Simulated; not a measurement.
# Ni2, PBE: a self-consistent calculation at fixed positions

Program: an electronic-structure code (development build), plane waves with its own PAW datasets. The cell is a known structure type with other elements put in, at an estimated volume. It was generated, and needn't be a real material.

## Input

Lengths are in Å, energies in eV and positions fractional. Keys for the starting density, mixing and convergence are left out.

```yaml
crystal:
  lattice:
    - [1.329709, 2.303123, 0.0]
    - [-1.329709, 2.303123, 0.0]
    - [0.0, 0.0, 4.181982]
  atoms:
    - { symbol: Ni, position: [0.3333, 0.3334, 0.25] }
    - { symbol: Ni, position: [0.6666, 0.6667, 0.75] }
kpoints:
  mp_grid: { grid: [8, 8, 4], shift: [0.0, 0.0, 0.5] }
magnetization:
  spin_polarized: false
scf:
  occupations: { method: fermi_dirac }
  lower_state_search: "off"
hamiltonian:
  pseudopotentials: { kind: paw }
  xc: pbe
basis:
  ecutwfc: 420
```

## Result

- Free energy: -11679.0630 eV per cell, -5839.5315 eV per atom (its zero depends on the PAW datasets)
- Energy extrapolated to zero smearing: -11678.9492 eV per cell
- Valence electrons: 36
- k-points at the start of the run: 42
- Spin: not polarised

Electrons near each atom are the smooth valence density's integral over a sphere (radii in Å: Ni 1.38). The spheres may overlap, only waves up to 11 Å⁻¹ are summed, and the values aren't ionic charges.

| Atom | Electrons |
|---|---|
| Ni 1 | 17.56 |
| Ni 2 | 17.56 |

Long-wave Fourier components of the smooth valence density, as its integral over the cell times exp(-iG·r), in electrons:

| h k l | d, Å | Re | Im |
|---|---|---|---|
| 0 1 0 | 2.303 | -11.6 | 0.00 |
| 1 0 0 | 2.303 | -11.6 | 0.00 |
| 1 1 0 | 2.303 | -11.6 | 0.00 |
| 0 0 2 | 2.091 | -21.6 | 0.00 |
| 0 1 1 | 2.017 | -18.2 | 0.01 |
| 0 1 -1 | 2.017 | 18.2 | -0.01 |
| 1 0 1 | 2.017 | -18.2 | -0.01 |
| 1 0 -1 | 2.017 | 18.2 | 0.01 |
| 1 1 1 | 2.017 | 18.2 | 0.00 |
| 1 1 -1 | 2.017 | -18.2 | 0.00 |
| 0 1 2 | 1.548 | 8.16 | 0.00 |
| 0 1 -2 | 1.548 | 8.16 | 0.00 |
| 1 0 2 | 1.548 | 8.16 | 0.00 |
| 1 0 -2 | 1.548 | 8.16 | 0.00 |

This state isn't known to be the ground state.
